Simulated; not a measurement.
# PPrCr4O8H4, a composed functional: a self-consistent calculation at fixed positions

Program: an electronic-structure code (development build), plane waves with its own PAW datasets. The cell is a stack of two films. It was generated, and needn't be a real material.

## Input

Lengths are in Å, energies in eV and positions fractional. Keys for the starting density, mixing and convergence are left out.

```yaml
crystal:
  lattice:
    - [3.501699, -0.007196, 0.005539]
    - [-1.0175, -3.871627, -0.017926]
    - [0.019569, 0.051936, 12.623838]
  atoms:
    - { symbol: P, position: [0.560914, 0.8756, 0.068767] }
    - { symbol: Pr, position: [0.868009, 0.535467, 0.217232] }
    - { symbol: Cr, position: [0.485246, 0.755122, 0.390988] }
    - { symbol: Cr, position: [0.492966, 0.76913, 0.735606] }
    - { symbol: Cr, position: [0.006884, 0.209114, 0.561965] }
    - { symbol: Cr, position: [0.989349, 0.219632, 0.906334] }
    - { symbol: O, position: [0.468223, 0.996255, 0.508531] }
    - { symbol: O, position: [0.508447, 0.004765, 0.85512] }
    - { symbol: O, position: [0.968295, 0.978034, 0.336717] }
    - { symbol: O, position: [0.959118, 0.985793, 0.689489] }
    - { symbol: O, position: [0.502653, 0.509334, 0.611298] }
    - { symbol: O, position: [0.471812, 0.538926, 0.953228] }
    - { symbol: O, position: [0.976241, 0.480494, 0.437261] }
    - { symbol: O, position: [0.988107, 0.506618, 0.781205] }
    - { symbol: H, position: [0.481337, 0.721286, 0.554526] }
    - { symbol: H, position: [0.488448, 0.725549, 0.904085] }
    - { symbol: H, position: [0.996205, 0.296478, 0.385761] }
    - { symbol: H, position: [0.994022, 0.305355, 0.726105] }
kpoints:
  mp_grid: { grid: [5, 5, 2], shift: [0.0, 0.5, 0.5] }
magnetization:
  spin_polarized: false
scf:
  occupations: { method: cold, width: 0.049 }
  lower_state_search: "off"
hamiltonian:
  pseudopotentials: { kind: paw }
  xc: { exchange: { b88: 0.54, slater: 0.46 }, correlation: lda }
basis:
  ecutwfc: 420
```

## Result

- Free energy: -25721.9207 eV per cell, -1428.9956 eV per atom (its zero depends on the PAW datasets)
- Energy extrapolated to zero smearing: -25721.9201 eV per cell
- Valence electrons: 126
- k-points at the start of the run: 25
- Spin: not polarised

Electrons near each atom are the smooth valence density's integral over a sphere (radii in Å: P 1.39, Pr 1.40, Cr 1.40, O 0.95, H 0.66). The spheres may overlap, only waves up to 11 Å⁻¹ are summed, and the values aren't ionic charges.

| Atom | Electrons |
|---|---|
| P 1 | 4.55 |
| Pr 2 | 10.60 |
| Cr 3 | 14.45 |
| Cr 4 | 15.00 |
| Cr 5 | 14.23 |
| Cr 6 | 13.93 |
| O 7 | 5.84 |
| O 8 | 5.90 |
| O 9 | 5.76 |
| O 10 | 5.87 |
| O 11 | 5.85 |
| O 12 | 5.91 |
| O 13 | 5.94 |
| O 14 | 5.88 |
| H 15 | 0.91 |
| H 16 | 1.24 |
| H 17 | 1.10 |
| H 18 | 0.97 |

Long-wave Fourier components of the smooth valence density, as its integral over the cell times exp(-iG·r), in electrons:

| h k l | d, Å | Re | Im |
|---|---|---|---|
| 0 0 1 | 12.623 | -17.9 | 19.3 |
| 0 0 2 | 6.312 | -0.89 | 16.1 |
| 0 0 3 | 4.208 | -1.01 | 4.16 |
| 0 1 0 | 3.874 | 0.44 | 6.46 |
| 0 1 -1 | 3.712 | -11.5 | -11.2 |
| 0 1 1 | 3.695 | 3.06 | 1.07 |
| 1 0 0 | 3.389 | 2.24 | 6.27 |
| 0 1 -2 | 3.314 | 6.53 | -20.9 |
| 0 1 2 | 3.289 | -1.20 | -14.5 |
| 1 0 1 | 3.273 | 3.87 | -1.08 |
| 1 0 -1 | 3.272 | -4.51 | 5.39 |
| 0 0 4 | 3.156 | -4.50 | 8.64 |
| 1 0 2 | 2.987 | -0.08 | -7.44 |
| 1 0 -2 | 2.984 | -3.44 | -4.28 |

This state isn't known to be the ground state.
